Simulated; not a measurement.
# Cu4CdYb, PBE: a self-consistent calculation at fixed positions

Program: an electronic-structure code (development build), plane waves with its own PAW datasets. The cell matches entry 7222719 of the Crystallography Open Database, at 1.015 times its volume per atom.

## Input

Lengths are in Å, energies in eV and positions fractional. Keys for the starting density, mixing and convergence are left out.

```yaml
crystal:
  lattice:
    - [0.0, 3.583185, 3.583185]
    - [3.583185, 0.0, 3.583185]
    - [3.583185, 3.583185, 0.0]
  atoms:
    - { symbol: Cu, position: [0.37413, 0.37413, 0.37413] }
    - { symbol: Cu, position: [0.87761, 0.37413, 0.37413] }
    - { symbol: Cu, position: [0.37413, 0.37413, 0.87761] }
    - { symbol: Cu, position: [0.37413, 0.87761, 0.37413] }
    - { symbol: Cd, position: [0.0, 0.0, 0.0] }
    - { symbol: Yb, position: [0.75, 0.75, 0.75] }
kpoints:
  mp_grid: { grid: [4, 4, 4], shift: [0.0, 0.0, 0.0] }
magnetization:
  spin_polarized: false
scf:
  occupations: { method: fermi_dirac }
  lower_state_search: "off"
hamiltonian:
  pseudopotentials: { kind: paw }
  xc: pbe
basis:
  ecutwfc: 420
```

## Result

- Free energy: -48551.1818 eV per cell, -8091.8636 eV per atom (its zero depends on the PAW datasets)
- Energy extrapolated to zero smearing: -48551.0540 eV per cell
- Valence electrons: 120
- k-points at the start of the run: 8
- Spin: not polarised

Electrons near each atom are the smooth valence density's integral over a sphere (radii in Å: Cu 1.40, Cd 1.40, Yb 1.40). The spheres may overlap, only waves up to 11 Å⁻¹ are summed, and the values aren't ionic charges.

| Atom | Electrons |
|---|---|
| Cu 1 | 18.70 |
| Cu 2 | 18.70 |
| Cu 3 | 18.70 |
| Cu 4 | 18.70 |
| Cd 5 | 18.80 |
| Yb 6 | 22.09 |

Long-wave Fourier components of the smooth valence density, as its integral over the cell times exp(-iG·r), in electrons:

| h k l | d, Å | Re | Im |
|---|---|---|---|
| 0 0 1 | 4.138 | -6.79 | -4.33 |
| 0 1 0 | 4.138 | -6.79 | -4.33 |
| 1 0 0 | 4.138 | -6.79 | -4.33 |
| 1 1 1 | 4.138 | -6.79 | 4.33 |
| 0 1 1 | 3.583 | -3.75 | 0.00 |
| 1 0 1 | 3.583 | -3.75 | 0.00 |
| 1 1 0 | 3.583 | -3.75 | 0.00 |
| 0 1 -1 | 2.534 | 26.5 | 0.00 |
| 1 0 -1 | 2.534 | 26.5 | 0.00 |
| 1 1 2 | 2.534 | 26.5 | 0.00 |
| 1 2 1 | 2.534 | 26.5 | 0.00 |
| 1 -1 0 | 2.534 | 26.5 | 0.00 |
| 2 1 1 | 2.534 | 26.5 | 0.00 |
| 0 1 2 | 2.161 | 27.1 | -29.7 |

This state isn't known to be the ground state.
